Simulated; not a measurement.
# Be2Re, PBE: a self-consistent calculation at fixed positions

Program: an electronic-structure code (development build), plane waves with its own PAW datasets. The cell is a known structure type with other elements put in, at an estimated volume. It was generated, and needn't be a real material.

## Input

Lengths are in Å, energies in eV and positions fractional. Keys for the starting density, mixing and convergence are left out.

```yaml
crystal:
  lattice:
    - [0.0, 2.392691, 2.392691]
    - [2.392691, 0.0, 2.392691]
    - [2.392691, 2.392691, 0.0]
  atoms:
    - { symbol: Be, position: [0.25, 0.25, 0.25] }
    - { symbol: Be, position: [0.75, 0.75, 0.75] }
    - { symbol: Re, position: [0.0, 0.0, 0.0] }
kpoints:
  mp_grid: { grid: [6, 6, 6], shift: [0.0, 0.0, 0.0] }
magnetization:
  spin_polarized: false
scf:
  occupations: { method: fermi_dirac }
  lower_state_search: "off"
hamiltonian:
  pseudopotentials: { kind: paw }
  xc: pbe
basis:
  ecutwfc: 420
```

## Result

- Free energy: -11048.4222 eV per cell, -3682.8074 eV per atom (its zero depends on the PAW datasets)
- Energy extrapolated to zero smearing: -11048.3676 eV per cell
- Valence electrons: 19
- k-points at the start of the run: 16
- Spin: not polarised

Electrons near each atom are the smooth valence density's integral over a sphere (radii in Å: Be 1.31, Re 1.40). The spheres may overlap, only waves up to 11 Å⁻¹ are summed, and the values aren't ionic charges.

| Atom | Electrons |
|---|---|
| Be 1 | 3.81 |
| Be 2 | 3.81 |
| Re 3 | 14.59 |

Long-wave Fourier components of the smooth valence density, as its integral over the cell times exp(-iG·r), in electrons:

| h k l | d, Å | Re | Im |
|---|---|---|---|
| 0 0 1 | 2.763 | 7.53 | 0.00 |
| 0 1 0 | 2.763 | 7.53 | 0.00 |
| 1 0 0 | 2.763 | 7.53 | 0.00 |
| 1 1 1 | 2.763 | 7.53 | 0.00 |
| 0 1 1 | 2.393 | 5.58 | 0.00 |
| 1 0 1 | 2.393 | 5.58 | 0.00 |
| 1 1 0 | 2.393 | 5.58 | 0.00 |
| 0 1 -1 | 1.692 | 3.12 | 0.00 |
| 1 0 -1 | 1.692 | 3.12 | 0.00 |
| 1 1 2 | 1.692 | 3.12 | 0.00 |
| 1 -1 0 | 1.692 | 3.12 | 0.00 |
| 1 2 1 | 1.692 | 3.12 | 0.00 |
| 2 1 1 | 1.692 | 3.12 | 0.00 |
| 0 1 2 | 1.443 | 1.98 | 0.00 |

This state isn't known to be the ground state.
